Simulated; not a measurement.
# CaMg2Sb2, RPBE: a self-consistent calculation at fixed positions

Program: an electronic-structure code (development build), plane waves with its own PAW datasets. The cell is a known structure type with other elements put in, at an estimated volume, with no exact symmetry. It was generated, and needn't be a real material.

## Input

Lengths are in Å, energies in eV and positions fractional. Keys for the starting density, mixing and convergence are left out.

```yaml
crystal:
  lattice:
    - [4.67426486, 0.00032942, 0.04201226]
    - [-2.3368468, 3.99543252, -0.0163694]
    - [0.06833785, 0.00870918, 7.59892507]
  atoms:
    - { symbol: Ca, position: [0.982777, 0.988838, 0.001507] }
    - { symbol: Mg, position: [0.306036, 0.668412, 0.61877] }
    - { symbol: Mg, position: [0.638486, 0.345678, 0.384801] }
    - { symbol: Sb, position: [0.372939, 0.670877, 0.245643] }
    - { symbol: Sb, position: [0.665213, 0.346504, 0.778255] }
kpoints:
  mp_grid: { grid: [5, 5, 3], shift: [0.5, 0.0, 0.5] }
magnetization:
  spin_polarized: false
scf:
  occupations: { method: fermi_dirac }
  lower_state_search: "off"
hamiltonian:
  pseudopotentials: { kind: paw }
  xc: rpbe
basis:
  ecutwfc: 420
```

## Result

- Free energy: -18664.0299 eV per cell, -3732.8060 eV per atom (its zero depends on the PAW datasets)
- Energy extrapolated to zero smearing: -18664.0297 eV per cell
- Valence electrons: 60
- k-points at the start of the run: 38
- Spin: not polarised

Electrons near each atom are the smooth valence density's integral over a sphere (radii in Å: Ca 1.40, Mg 1.40, Sb 1.40). The spheres may overlap, only waves up to 11 Å⁻¹ are summed, and the values aren't ionic charges.

| Atom | Electrons |
|---|---|
| Ca 1 | 8.40 |
| Mg 2 | 8.87 |
| Mg 3 | 8.91 |
| Sb 4 | 13.29 |
| Sb 5 | 13.26 |

Long-wave Fourier components of the smooth valence density, as the integral over the cell of the density times exp(-iG·r), in electrons:

| h k l | d, Å | Re | Im |
|---|---|---|---|
| 0 0 1 | 7.598 | -2.09 | -0.13 |
| 1 0 0 | 4.035 | -14.3 | 0.99 |
| 1 -1 0 | 4.034 | -8.27 | -0.80 |
| 0 1 0 | 3.996 | -13.0 | 1.49 |
| 0 0 2 | 3.799 | -12.5 | 2.98 |
| 1 0 1 | 3.588 | 3.50 | 6.39 |
| 1 -1 1 | 3.584 | 20.8 | -3.16 |
| 1 -1 -1 | 3.542 | 0.51 | 3.35 |
| 0 1 1 | 3.540 | 19.6 | -1.54 |
| 1 0 -1 | 3.539 | 18.0 | -0.52 |
| 0 1 -1 | 3.533 | 2.55 | -0.35 |
| 1 0 2 | 2.789 | -0.08 | -3.36 |
| 1 -1 2 | 2.786 | 25.1 | 0.43 |
| 0 1 2 | 2.756 | 26.9 | -2.76 |

This state isn't known to be the ground state.
